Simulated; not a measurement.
# Sn4Se4, r2SCAN: a self-consistent calculation at fixed positions

Program: an electronic-structure code (development build), plane waves with its own PAW datasets. The cell is a known structure type with other elements put in, at an estimated volume. It was generated, and needn't be a real material.

## Input

Lengths are in Å, energies in eV and positions fractional. Keys for the starting density, mixing and convergence are left out.

```yaml
crystal:
  lattice:
    - [4.685573, 0.0, 0.0]
    - [0.0, 11.52225, 0.0]
    - [0.0, 0.0, 4.099876]
  atoms:
    - { symbol: Sn, position: [0.111, 0.121, 0.25] }
    - { symbol: Sn, position: [0.889, 0.879, 0.75] }
    - { symbol: Sn, position: [0.611, 0.379, 0.75] }
    - { symbol: Sn, position: [0.389, 0.621, 0.25] }
    - { symbol: Se, position: [0.5, 0.854, 0.25] }
    - { symbol: Se, position: [0.5, 0.146, 0.75] }
    - { symbol: Se, position: [0.0, 0.646, 0.75] }
    - { symbol: Se, position: [0.0, 0.354, 0.25] }
kpoints:
  mp_grid: { grid: [4, 2, 5], shift: [0.5, 0.0, 0.5] }
magnetization:
  spin_polarized: false
scf:
  occupations: { method: fermi_dirac, width: 0.056 }
  lower_state_search: "off"
hamiltonian:
  pseudopotentials: { kind: paw }
  xc: r2scan
basis:
  ecutwfc: 500
```

## Result

- Free energy: -46070.6551 eV per cell, -5758.8319 eV per atom (its zero depends on the PAW datasets)
- Energy extrapolated to zero smearing: -46070.6551 eV per cell
- Valence electrons: 120
- k-points at the start of the run: 12
- Spin: not polarised

Electrons near each atom are the smooth valence density's integral over a sphere (radii in Å: Sn 1.40, Se 1.40). The spheres may overlap, only waves up to 11 Å⁻¹ are summed, and the values aren't ionic charges.

| Atom | Electrons |
|---|---|
| Sn 1 | 12.08 |
| Sn 2 | 12.08 |
| Sn 3 | 12.08 |
| Sn 4 | 12.08 |
| Se 5 | 15.02 |
| Se 6 | 15.02 |
| Se 7 | 15.02 |
| Se 8 | 15.02 |

Long-wave Fourier components of the smooth valence density, as its integral over the cell times exp(-iG·r), in electrons:

| h k l | d, Å | Re | Im |
|---|---|---|---|
| 0 2 0 | 5.761 | -12.4 | 0.00 |
| 1 1 0 | 4.340 | -8.76 | 0.00 |
| 1 -1 0 | 4.340 | -8.76 | 0.00 |
| 1 2 0 | 3.635 | -23.9 | 0.00 |
| 1 -2 0 | 3.635 | 23.9 | 0.00 |
| 0 2 1 | 3.340 | 9.70 | 0.00 |
| 0 2 -1 | 3.340 | -9.70 | 0.00 |
| 1 0 1 | 3.086 | -21.1 | 0.00 |
| 1 0 -1 | 3.086 | 21.1 | 0.00 |
| 1 1 1 | 2.981 | -51.6 | 0.00 |
| 1 1 -1 | 2.981 | 51.6 | 0.00 |
| 1 -1 1 | 2.981 | 51.6 | 0.00 |
| 1 -1 -1 | 2.981 | -51.6 | 0.00 |
| 1 3 0 | 2.970 | 24.3 | 0.00 |

This state isn't known to be the ground state.
